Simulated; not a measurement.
# SiSe2, a composed functional: a self-consistent calculation at fixed positions

Program: an electronic-structure code (development build), plane waves with its own PAW datasets. The cell is a known structure type with other elements put in, at an estimated volume, with no exact symmetry. It was generated, and needn't be a real material.

## Input

Lengths are in Å, energies in eV and positions fractional. Keys for the starting density, mixing and convergence are left out.

```yaml
crystal:
  lattice:
    - [4.02502991, -0.03593778, -0.03155412]
    - [-2.04363779, 3.49734122, -0.01238113]
    - [-0.04946866, -0.05097442, 6.22878571]
  atoms:
    - { symbol: Si, position: [0.024268, 0.066343, 0.002679] }
    - { symbol: Se, position: [0.391336, 0.692281, 0.247373] }
    - { symbol: Se, position: [0.698117, 0.301745, 0.709669] }
kpoints:
  mp_grid: { grid: [5, 5, 3], shift: [0.5, 0.0, 0.0] }
magnetization:
  spin_polarized: false
scf:
  occupations: { method: cold, width: 0.0269 }
  lower_state_search: "off"
hamiltonian:
  pseudopotentials: { kind: paw }
  xc: { exchange: { rpbe: 0.85, pbe: 0.15 }, correlation: lda }
basis:
  ecutwfc: 420
```

## Result

- Free energy: -11677.3111 eV per cell, -3892.4370 eV per atom (its zero depends on the PAW datasets)
- Energy extrapolated to zero smearing: -11677.3109 eV per cell
- Valence electrons: 36
- k-points at the start of the run: 38
- Spin: not polarised

Electrons near each atom are the smooth valence density's integral over a sphere (radii in Å: Si 1.40, Se 1.40). The spheres may overlap, only waves up to 11 Å⁻¹ are summed, and the values aren't ionic charges.

| Atom | Electrons |
|---|---|
| Si 1 | 2.75 |
| Se 2 | 14.78 |
| Se 3 | 14.72 |

Long-wave Fourier components of the smooth valence density, as its integral over the cell times exp(-iG·r), in electrons:

| h k l | d, Å | Re | Im |
|---|---|---|---|
| 0 0 1 | 6.228 | -0.54 | -0.45 |
| 1 -1 0 | 3.511 | -11.9 | 4.44 |
| 0 1 0 | 3.479 | -6.71 | -0.68 |
| 1 0 0 | 3.457 | -11.6 | 3.51 |
| 0 0 2 | 3.114 | -19.8 | -5.80 |
| 1 -1 -1 | 3.066 | -13.9 | 7.19 |
| 0 1 -1 | 3.058 | -18.7 | 1.85 |
| 1 -1 1 | 3.051 | 19.9 | -2.96 |
| 1 0 -1 | 3.051 | 18.7 | -7.99 |
| 0 1 1 | 3.016 | 21.9 | 2.85 |
| 1 0 1 | 2.994 | -15.2 | 2.22 |
| 0 1 -2 | 2.339 | 9.76 | -2.55 |
| 1 0 -2 | 2.339 | 5.89 | -3.41 |
| 1 -1 -2 | 2.336 | 11.6 | -7.20 |

This state isn't known to be the ground state.
